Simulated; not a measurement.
# Ge2Au2La2, a composed functional: a self-consistent calculation at fixed positions

Program: an electronic-structure code (development build), plane waves with its own PAW datasets. The cell is a known structure type with other elements put in, at an estimated volume, with no exact symmetry. It was generated, and needn't be a real material.

## Input

Lengths are in Å, energies in eV and positions fractional. Keys for the starting density, mixing and convergence are left out.

```yaml
crystal:
  lattice:
    - [2.27832275, 3.95103994, -0.05626416]
    - [-2.22803446, 3.92200554, -0.00287111]
    - [-0.09249195, -0.05914232, 7.76557057]
  atoms:
    - { symbol: Ge, position: [0.289381, 0.320851, 0.46291] }
    - { symbol: Ge, position: [0.721499, 0.598529, 0.981598] }
    - { symbol: Au, position: [0.343314, 0.325098, 0.01837] }
    - { symbol: Au, position: [0.734013, 0.629539, 0.509303] }
    - { symbol: La, position: [0.977923, 0.021266, 0.261559] }
    - { symbol: La, position: [0.044868, 0.003182, 0.744208] }
kpoints:
  mp_grid: { grid: [5, 5, 3], shift: [0.5, 0.5, 0.0] }
magnetization:
  spin_polarized: false
scf:
  occupations: { method: fermi_dirac }
  lower_state_search: "off"
hamiltonian:
  pseudopotentials: { kind: paw }
  xc: { exchange: { pbe: 0.47, b88: 0.53 }, correlation: pbe }
basis:
  ecutwfc: 420
```

## Result

- Free energy: -47473.0634 eV per cell, -7912.1772 eV per atom (its zero depends on the PAW datasets)
- Energy extrapolated to zero smearing: -47473.0417 eV per cell
- Valence electrons: 88
- k-points at the start of the run: 38
- Spin: not polarised

Electrons near each atom are the smooth valence density's integral over a sphere (radii in Å: Ge 1.40, Au 1.40, La 1.40). The spheres may overlap, only waves up to 11 Å⁻¹ are summed, and the values aren't ionic charges.

| Atom | Electrons |
|---|---|
| Ge 1 | 13.35 |
| Ge 2 | 13.09 |
| Au 3 | 17.98 |
| Au 4 | 18.10 |
| La 5 | 8.29 |
| La 6 | 8.23 |

Long-wave Fourier components of the smooth valence density, as the integral over the cell of the density times exp(-iG·r), in electrons:

| h k l | d, Å | Re | Im |
|---|---|---|---|
| 0 0 1 | 7.763 | -0.80 | -2.51 |
| 1 1 0 | 3.936 | -18.1 | -3.06 |
| 1 0 0 | 3.931 | -2.62 | 1.64 |
| 0 1 0 | 3.889 | -18.4 | -6.82 |
| 0 0 2 | 3.882 | 36.8 | 3.09 |
| 1 0 -1 | 3.548 | -2.36 | -4.86 |
| 1 1 -1 | 3.532 | -1.10 | 4.11 |
| 0 1 1 | 3.495 | -6.99 | -5.64 |
| 1 1 1 | 3.490 | 11.2 | 6.79 |
| 1 0 1 | 3.468 | -9.36 | -2.75 |
| 0 1 -1 | 3.459 | 3.85 | -6.03 |
| 1 0 -2 | 2.802 | -18.4 | 2.92 |
| 1 1 -2 | 2.785 | -29.6 | 1.03 |
| 0 1 2 | 2.765 | -28.4 | -4.61 |

This state isn't known to be the ground state.
